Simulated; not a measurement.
# Zn2Na2Sb2, r2SCAN: a self-consistent calculation at fixed positions

Program: an electronic-structure code (development build), plane waves with its own PAW datasets. The cell is a slab in vacuum. It was generated, and needn't be a real material.

## Input

Lengths are in Å, energies in eV and positions fractional. Keys for the starting density, mixing and convergence are left out.

```yaml
crystal:
  lattice:
    - [4.697866, 0.0, 0.0]
    - [0.144475, -7.223906, 0.0]
    - [0.0, 0.0, 19.77502006]
  atoms:
    - { symbol: Zn, position: [0.812106, 0.462981, 0.57016479] }
    - { symbol: Zn, position: [0.191186, 0.506139, 0.44213555] }
    - { symbol: Na, position: [0.257316, 0.15336, 0.56497314] }
    - { symbol: Na, position: [0.713773, 0.829673, 0.42983522] }
    - { symbol: Sb, position: [0.220844, 0.697025, 0.55047853] }
    - { symbol: Sb, position: [0.727049, 0.293566, 0.43379147] }
kpoints:
  mp_grid: { grid: [4, 3, 1], shift: [0.0, 0.0, 0.0] }
magnetization:
  spin_polarized: false
scf:
  occupations: { method: gaussian, width: 0.1481 }
  lower_state_search: "off"
hamiltonian:
  pseudopotentials: { kind: paw }
  xc: r2scan
efield:
  axis: 3
  dipole_correction: true
basis:
  ecutwfc: 500
```

## Result

- Free energy: -22626.1974 eV per cell, -3771.0329 eV per atom (its zero depends on the PAW datasets)
- Energy extrapolated to zero smearing: -22626.1833 eV per cell
- Valence electrons: 72
- k-points at the start of the run: 7
- Spin: not polarised

Electrons near each atom are the smooth valence density's integral over a sphere (radii in Å: Zn 1.40, Na 1.40, Sb 1.40). The spheres may overlap, only waves up to 11 Å⁻¹ are summed, and the values aren't ionic charges.

| Atom | Electrons |
|---|---|
| Zn 1 | 10.99 |
| Zn 2 | 11.14 |
| Na 3 | 8.14 |
| Na 4 | 8.14 |
| Sb 5 | 13.14 |
| Sb 6 | 13.03 |

Long-wave Fourier components of the smooth valence density, as its integral over the cell times exp(-iG·r), in electrons:

| h k l | d, Å | Re | Im |
|---|---|---|---|
| 0 0 1 | 19.775 | -65.6 | -0.79 |
| 0 0 2 | 9.887 | 48.3 | 1.21 |
| 0 1 0 | 7.224 | -21.4 | -1.93 |
| 0 1 1 | 6.785 | 17.2 | 0.96 |
| 0 1 -1 | 6.785 | 22.0 | 1.75 |
| 0 0 3 | 6.592 | -24.6 | -1.09 |
| 0 1 2 | 5.833 | -10.5 | 0.66 |
| 0 1 -2 | 5.833 | -19.0 | -0.34 |
| 0 0 4 | 4.944 | -0.10 | 0.46 |
| 0 1 3 | 4.869 | 2.85 | -2.21 |
| 0 1 -3 | 4.869 | 13.3 | -1.90 |
| 1 0 0 | 4.697 | 5.93 | -0.17 |
| 1 0 1 | 4.570 | 1.58 | 3.21 |
| 1 0 -1 | 4.570 | -12.6 | -1.32 |

This state isn't known to be the ground state.
